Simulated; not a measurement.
# Rb2Na2Sb2, PBE: a self-consistent calculation at fixed positions

Program: an electronic-structure code (development build), plane waves with its own PAW datasets. The cell is a known structure type with other elements put in, at an estimated volume. It was generated, and needn't be a real material.

## Input

Lengths are in Å, energies in eV and positions fractional. Keys for the starting density, mixing and convergence are left out.

```yaml
crystal:
  lattice:
    - [4.9757, 0.0, 0.0]
    - [0.0, 4.9757, 0.0]
    - [0.0, 0.0, 8.481024]
  atoms:
    - { symbol: Rb, position: [0.0, 0.0, 0.0] }
    - { symbol: Rb, position: [0.5, 0.5, 0.0] }
    - { symbol: Na, position: [0.5, 0.0, 0.6456] }
    - { symbol: Na, position: [0.0, 0.5, 0.3544] }
    - { symbol: Sb, position: [0.5, 0.0, 0.2001] }
    - { symbol: Sb, position: [0.0, 0.5, 0.7999] }
kpoints:
  mp_grid: { grid: [4, 4, 2], shift: [0.5, 0.5, 0.5] }
magnetization:
  spin_polarized: false
scf:
  occupations: { method: fermi_dirac, width: 0.0234 }
  lower_state_search: "off"
hamiltonian:
  pseudopotentials: { kind: paw }
  xc: pbe
basis:
  ecutwfc: 420
```

## Result

- Free energy: -22473.5582 eV per cell, -3745.5930 eV per atom (its zero depends on the PAW datasets)
- Energy extrapolated to zero smearing: -22473.5455 eV per cell
- Valence electrons: 66
- k-points at the start of the run: 3
- Spin: not polarised

Electrons near each atom are the smooth valence density's integral over a sphere (radii in Å: Rb 1.40, Na 1.40, Sb 1.40). The spheres may overlap, only waves up to 11 Å⁻¹ are summed, and the values aren't ionic charges.

| Atom | Electrons |
|---|---|
| Rb 1 | 7.66 |
| Rb 2 | 7.66 |
| Na 3 | 8.14 |
| Na 4 | 8.14 |
| Sb 5 | 13.18 |
| Sb 6 | 13.18 |

Long-wave Fourier components of the smooth valence density, as its integral over the cell times exp(-iG·r), in electrons:

| h k l | d, Å | Re | Im |
|---|---|---|---|
| 0 0 1 | 8.481 | 14.2 | 0.00 |
| 0 1 1 | 4.292 | 0.00 | -9.92 |
| 0 1 -1 | 4.292 | 0.00 | 9.92 |
| 1 0 1 | 4.292 | 0.00 | 9.92 |
| 1 0 -1 | 4.292 | 0.00 | -9.92 |
| 0 0 2 | 4.240 | -10.4 | 0.00 |
| 1 1 0 | 3.518 | -24.2 | 0.00 |
| 1 -1 0 | 3.518 | -24.2 | 0.00 |
| 1 1 1 | 3.250 | 11.5 | 0.00 |
| 1 1 -1 | 3.250 | 11.5 | 0.00 |
| 1 -1 1 | 3.250 | 11.5 | 0.00 |
| 1 -1 -1 | 3.250 | 11.5 | 0.00 |
| 0 1 2 | 3.227 | 0.00 | -24.3 |
| 0 1 -2 | 3.227 | 0.00 | 24.3 |

This state isn't known to be the ground state.
